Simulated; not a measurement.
# In2N2, a composed functional: a self-consistent calculation at fixed positions

Program: an electronic-structure code (development build), plane waves with its own PAW datasets. The cell matches entry 9008869 of the Crystallography Open Database, at 1.034 times its volume per atom.

## Input

Lengths are in Å, energies in eV and positions fractional. Keys for the starting density, mixing and convergence are left out.

```yaml
crystal:
  lattice:
    - [3.572011, 0.0, 0.0]
    - [-1.786005, 3.093455, 0.0]
    - [0.0, 0.0, 5.755861]
  atoms:
    - { symbol: In, position: [0.33333, 0.66667, 0.0] }
    - { symbol: In, position: [0.66666, 0.33333, 0.5] }
    - { symbol: "N", position: [0.33333, 0.66667, 0.385] }
    - { symbol: "N", position: [0.66666, 0.33333, 0.885] }
kpoints:
  mp_grid: { grid: [4, 4, 2], shift: [0, 0, 0] }
magnetization:
  spin_polarized: false
scf:
  occupations: { method: gaussian, width: 0.0228 }
hamiltonian:
  pseudopotentials: { kind: paw }
  xc: { exchange: pbesol, correlation: pbesol, exx: { coeff: 0.238 } }
basis:
  ecutwfc: 420
```

## Result

The hybrid ran on the mesh above. Its free energy and density were then corrected to a 6×6×3 mesh, by adding the change that a PBEsol run showed between the two meshes.

- Free energy: -11855.6432 eV per cell, -2963.9108 eV per atom (its zero depends on the PAW datasets)
- Valence electrons: 36
- k-points at the start of the run: 8
- Spin: not polarised

Electrons near each atom are the smooth valence density's integral over a sphere (radii in Å: In 1.40, N 1.02). The spheres may overlap, only waves up to 11 Å⁻¹ are summed, and the values aren't ionic charges.

| Atom | Electrons |
|---|---|
| In 1 | 11.66 |
| In 2 | 11.66 |
| N 3 | 4.83 |
| N 4 | 4.83 |

Long-wave Fourier components of the smooth valence density, as its integral over the cell times exp(-iG·r), in electrons:

| h k l | d, Å | Re | Im |
|---|---|---|---|
| 0 1 0 | 3.094 | -11.4 | 0.00 |
| 1 0 0 | 3.094 | -11.4 | 0.00 |
| 1 -1 0 | 3.094 | -11.4 | 0.00 |
| 0 0 2 | 2.878 | 15.4 | 6.74 |
| 0 1 1 | 2.725 | 3.67 | 7.84 |
| 0 1 -1 | 2.725 | -3.67 | 7.84 |
| 1 0 1 | 2.725 | -3.67 | -7.84 |
| 1 0 -1 | 2.725 | 3.67 | -7.84 |
| 1 -1 1 | 2.725 | 3.67 | 7.84 |
| 1 -1 -1 | 2.725 | -3.67 | 7.84 |
| 0 1 2 | 2.107 | -5.49 | -2.16 |
| 0 1 -2 | 2.107 | -5.49 | 2.16 |
| 1 0 2 | 2.107 | -5.49 | -2.16 |
| 1 0 -2 | 2.107 | -5.49 | 2.16 |

This state isn't known to be the ground state.
